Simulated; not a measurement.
# S2CdSr2, a composed functional: a self-consistent calculation at fixed positions

Program: an electronic-structure code (development build), plane waves with its own PAW datasets. The cell is a known structure type with other elements put in, then strained and with its atoms displaced. It was generated, and needn't be a real material.

## Input

Lengths are in Å, energies in eV and positions fractional. Keys for the starting density, mixing and convergence are left out.

```yaml
crystal:
  lattice:
    - [-2.31175, 3.080707, 4.765083]
    - [4.72923, 0.019467, 0.039898]
    - [2.337089, 3.122147, -4.779277]
  atoms:
    - { symbol: S, position: [0.730074, 0.495822, 0.73776] }
    - { symbol: S, position: [0.256531, 0.490617, 0.25302] }
    - { symbol: Cd, position: [0.000531, 0.98067, 0.013494] }
    - { symbol: Sr, position: [0.690991, 0.216187, 0.284729] }
    - { symbol: Sr, position: [0.290852, 0.790036, 0.697604] }
kpoints:
  mp_grid: { grid: [2, 3, 2], shift: [0, 0, 0] }
magnetization:
  spin_polarized: false
scf:
  occupations: { method: fermi_dirac }
hamiltonian:
  pseudopotentials: { kind: paw }
  xc:
    exchange: pbe
    correlation: pbe
    exx: { coeff: 0.292, omega: 0.305 }
basis:
  ecutwfc: 420
```

## Result

The hybrid ran on the mesh above. Its free energy and density were then corrected to a 4×4×4 mesh, by adding the change that a PBE run showed between the two meshes.

- Free energy: -17162.5526 eV per cell, -3432.5105 eV per atom (its zero depends on the PAW datasets)
- Valence electrons: 52
- k-points at the start of the run: 8
- Spin: not polarised

Electrons near each atom are the smooth valence density's integral over a sphere (radii in Å: S 1.32, Cd 1.40, Sr 1.40). The spheres may overlap, only waves up to 11 Å⁻¹ are summed, and the values aren't ionic charges.

| Atom | Electrons |
|---|---|
| S 1 | 5.20 |
| S 2 | 5.21 |
| Cd 3 | 18.67 |
| Sr 4 | 7.96 |
| Sr 5 | 7.96 |

Long-wave Fourier components of the smooth valence density, as its integral over the cell times exp(-iG·r), in electrons:

| h k l | d, Å | Re | Im |
|---|---|---|---|
| 0 0 1 | 5.218 | 12.9 | -1.70 |
| 1 0 0 | 5.196 | 12.0 | -0.32 |
| 1 0 -1 | 4.792 | 14.3 | 1.49 |
| 0 1 0 | 4.269 | 10.7 | 1.56 |
| 1 -1 -1 | 4.212 | 12.3 | -0.28 |
| 0 1 1 | 3.776 | 4.09 | 0.14 |
| 1 -1 0 | 3.746 | 4.58 | -2.79 |
| 1 0 1 | 3.101 | 17.7 | -0.54 |
| 1 1 0 | 2.981 | 21.4 | 1.91 |
| 0 1 -1 | 2.974 | 21.4 | 2.15 |
| 1 -1 -2 | 2.950 | 20.5 | 0.36 |
| 2 -1 -1 | 2.928 | 20.9 | 0.00 |
| 1 0 -2 | 2.845 | 19.2 | 1.79 |
| 2 0 -1 | 2.834 | 19.0 | 1.38 |

This state isn't known to be the ground state.
